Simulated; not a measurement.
# O2Tm2S, r2SCAN +U: a self-consistent calculation at fixed positions

Program: an electronic-structure code (development build), plane waves with its own PAW datasets. The cell is a known structure type with other elements put in, at an estimated volume. It was generated, and needn't be a real material.

## Input

Lengths are in Å, energies in eV and positions fractional. Keys for the starting density, mixing and convergence are left out.

```yaml
crystal:
  lattice:
    - [3.72443, 0.0, 0.0]
    - [-1.862215, 3.225452, 0.0]
    - [0.0, 0.0, 6.622845]
  atoms:
    - { symbol: O, position: [0.3333, 0.6667, 0.62] }
    - { symbol: O, position: [0.6667, 0.3333, 0.38] }
    - { symbol: Tm, position: [0.3333, 0.6667, 0.29] }
    - { symbol: Tm, position: [0.6667, 0.3333, 0.71] }
    - { symbol: S, position: [0.0, 0.0, 0.0] }
kpoints:
  mp_grid: { grid: [6, 6, 3], shift: [0.0, 0.0, 0.0] }
magnetization:
  spin_polarized: false
scf:
  occupations: { method: fermi_dirac }
hamiltonian:
  pseudopotentials: { kind: paw }
  xc: r2scan
  hubbard:
    projectors: all-electron-ortho-atomic
    sites: [{ species: Tm, l: f, u_eff: 3.01 }]
basis:
  ecutwfc: 500
```

## Result

- Free energy: -27895.1318 eV per cell, -5579.0264 eV per atom (its zero depends on the PAW datasets)
- Energy extrapolated to zero smearing: -27895.0982 eV per cell
- Valence electrons: 64
- k-points at the start of the run: 34
- Spin: not polarised

Electrons near each atom are the smooth valence density's integral over a sphere (radii in Å: O 0.95, Tm 1.40, S 1.32). The spheres may overlap, only waves up to 11 Å⁻¹ are summed, and the values aren't ionic charges.

| Atom | Electrons |
|---|---|
| O 1 | 5.80 |
| O 2 | 5.80 |
| Tm 3 | 20.93 |
| Tm 4 | 20.93 |
| S 5 | 5.40 |

Eigenvalues of the Hubbard occupation matrices (for one spin):

- Tm 3 4f: 0.10 1.00 1.00 1.00 1.00 1.00 1.00
- Tm 4 4f: 0.10 1.00 1.00 1.00 1.00 1.00 1.00

Long-wave Fourier components of the smooth valence density, as its integral over the cell times exp(-iG·r), in electrons:

| h k l | d, Å | Re | Im |
|---|---|---|---|
| 0 0 1 | 6.623 | -13.5 | 0.00 |
| 0 0 2 | 3.311 | -25.1 | 0.00 |
| 1 0 0 | 3.225 | -18.1 | 0.00 |
| 0 1 0 | 3.225 | -18.1 | 0.00 |
| 1 -1 0 | 3.225 | -18.1 | 0.00 |
| 1 0 1 | 2.900 | -10.8 | 0.00 |
| 1 0 -1 | 2.900 | 30.1 | 0.00 |
| 0 1 1 | 2.900 | 30.1 | 0.00 |
| 0 1 -1 | 2.900 | -10.8 | 0.00 |
| 1 -1 1 | 2.900 | 30.1 | 0.00 |
| 1 -1 -1 | 2.900 | -10.7 | 0.00 |
| 1 0 2 | 2.311 | 17.3 | 0.00 |
| 1 0 -2 | 2.311 | 8.04 | 0.00 |
| 0 1 2 | 2.311 | 8.04 | 0.00 |

This state isn't known to be the ground state.
